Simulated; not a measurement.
# TbAu2In, a composed functional: a self-consistent calculation at fixed positions

Program: an electronic-structure code (development build), plane waves with its own PAW datasets. The cell is a known structure type with other elements put in, at an estimated volume. It was generated, and needn't be a real material.

## Input

Lengths are in Å, energies in eV and positions fractional. Keys for the starting density, mixing and convergence are left out.

```yaml
crystal:
  lattice:
    - [0.0, 3.448595, 3.448595]
    - [3.448595, 0.0, 3.448595]
    - [3.448595, 3.448595, 0.0]
  atoms:
    - { symbol: Tb, position: [0.5, 0.5, 0.5] }
    - { symbol: Au, position: [0.25, 0.25, 0.25] }
    - { symbol: Au, position: [0.75, 0.75, 0.75] }
    - { symbol: In, position: [0.0, 0.0, 0.0] }
kpoints:
  mp_grid: { grid: [3, 3, 3], shift: [0, 0, 0] }
magnetization:
  spin_polarized: false
scf:
  occupations: { method: fermi_dirac }
hamiltonian:
  pseudopotentials: { kind: paw }
  xc: { exchange: pbe, correlation: pbe, exx: { coeff: 0.155 } }
basis:
  ecutwfc: 420
```

## Result

The hybrid ran on the mesh above. Its free energy and density were then corrected to a 5×5×5 mesh, by adding the change that a PBE run showed between the two meshes.

- Free energy: -41838.0573 eV per cell, -10459.5143 eV per atom (its zero depends on the PAW datasets)
- Valence electrons: 70
- Spin: not polarised

Electrons near each atom are the smooth valence density's integral over a sphere (radii in Å: Tb 1.40, Au 1.40, In 1.40). The spheres may overlap, only waves up to 11 Å⁻¹ are summed, and the values aren't ionic charges.

| Atom | Electrons |
|---|---|
| Tb 1 | 16.81 |
| Au 2 | 17.91 |
| Au 3 | 17.91 |
| In 4 | 11.47 |

Long-wave Fourier components of the smooth valence density, as its integral over the cell times exp(-iG·r), in electrons:

| h k l | d, Å | Re | Im |
|---|---|---|---|
| 0 0 1 | 3.982 | -4.58 | 0.00 |
| 0 1 0 | 3.982 | -4.56 | 0.00 |
| 1 0 0 | 3.982 | -4.56 | 0.00 |
| 1 1 1 | 3.982 | -4.56 | 0.00 |
| 0 1 1 | 3.449 | -5.04 | 0.00 |
| 1 0 1 | 3.449 | -5.04 | 0.00 |
| 1 1 0 | 3.449 | -5.04 | 0.00 |
| 0 1 -1 | 2.438 | 34.5 | 0.00 |
| 1 0 -1 | 2.438 | 34.5 | 0.00 |
| 1 1 2 | 2.438 | 34.5 | 0.00 |
| 1 2 1 | 2.438 | 34.5 | 0.00 |
| 1 -1 0 | 2.438 | 34.5 | 0.00 |
| 2 1 1 | 2.438 | 34.5 | 0.00 |
| 0 1 2 | 2.080 | -3.05 | 0.00 |

This state isn't known to be the ground state.
